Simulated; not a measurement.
# TeClSi3S3F, revPBE: a self-consistent calculation at fixed positions

Program: an electronic-structure code (development build), plane waves with its own PAW datasets. The cell is a crystal's, with a point defect. It was generated, and needn't be a real material.

## Input

Lengths are in Å, energies in eV and positions fractional. Keys for the starting density, mixing and convergence are left out.

```yaml
crystal:
  lattice:
    - [3.771099, 2.146798, 3.553181]
    - [-3.803693, 2.20003, 3.555155]
    - [0.029804, -4.490443, 3.642177]
  atoms:
    - { symbol: Te, position: [0.260315, 0.255937, 0.229422] }
    - { symbol: Cl, position: [0.565213, 0.566536, 0.576918] }
    - { symbol: Si, position: [0.77695, 0.192335, 0.763975] }
    - { symbol: Si, position: [0.773838, 0.772484, 0.20428] }
    - { symbol: Si, position: [0.190538, 0.772927, 0.771764] }
    - { symbol: S, position: [0.968821, 0.47401, 0.976326] }
    - { symbol: S, position: [0.964643, 0.971024, 0.470031] }
    - { symbol: S, position: [0.467276, 0.97732, 0.973604] }
    - { symbol: F, position: [0.010492, 0.547813, 0.483044] }
kpoints:
  mp_grid: { grid: [3, 3, 3], shift: [0.0, 0.0, 0.5] }
magnetization:
  spin_polarized: false
scf:
  occupations: { method: fermi_dirac, width: 0.0172 }
  lower_state_search: "off"
hamiltonian:
  pseudopotentials: { kind: paw }
  xc: revpbe
basis:
  ecutwfc: 420
```

## Result

- Free energy: -13501.0241 eV per cell, -1500.1138 eV per atom (its zero depends on the PAW datasets)
- Energy extrapolated to zero smearing: -13501.0208 eV per cell
- Valence electrons: 60
- k-points at the start of the run: 14
- Spin: not polarised

Electrons near each atom are the smooth valence density's integral over a sphere (radii in Å: Te 1.40, Cl 1.28, Si 1.40, S 1.32, F 0.96). The spheres may overlap, only waves up to 11 Å⁻¹ are summed, and the values aren't ionic charges.

| Atom | Electrons |
|---|---|
| Te 1 | 14.06 |
| Cl 2 | 6.20 |
| Si 3 | 3.15 |
| Si 4 | 3.14 |
| Si 5 | 3.11 |
| S 6 | 5.45 |
| S 7 | 5.45 |
| S 8 | 5.46 |
| F 9 | 6.67 |

Long-wave Fourier components of the smooth valence density, as its integral over the cell times exp(-iG·r), in electrons:

| h k l | d, Å | Re | Im |
|---|---|---|---|
| 0 0 1 | 5.731 | -3.79 | -7.90 |
| 0 1 0 | 5.608 | -5.58 | -5.46 |
| 1 0 0 | 5.556 | 6.88 | -7.59 |
| 1 0 1 | 4.199 | -16.4 | -5.16 |
| 0 1 1 | 4.182 | -4.19 | -6.11 |
| 1 1 0 | 4.129 | -15.7 | 0.10 |
| 0 1 -1 | 3.855 | 16.2 | -4.13 |
| 1 0 -1 | 3.808 | 4.64 | -1.16 |
| 1 -1 0 | 3.787 | 5.07 | -1.82 |
| 1 1 1 | 3.583 | -4.48 | 12.7 |
| 1 -1 1 | 3.176 | -5.27 | -11.1 |
| 1 1 -1 | 3.158 | -8.89 | -15.5 |
| 1 -1 -1 | 3.143 | -4.43 | 12.5 |
| 0 0 2 | 2.865 | 2.83 | -1.59 |

This state isn't known to be the ground state.
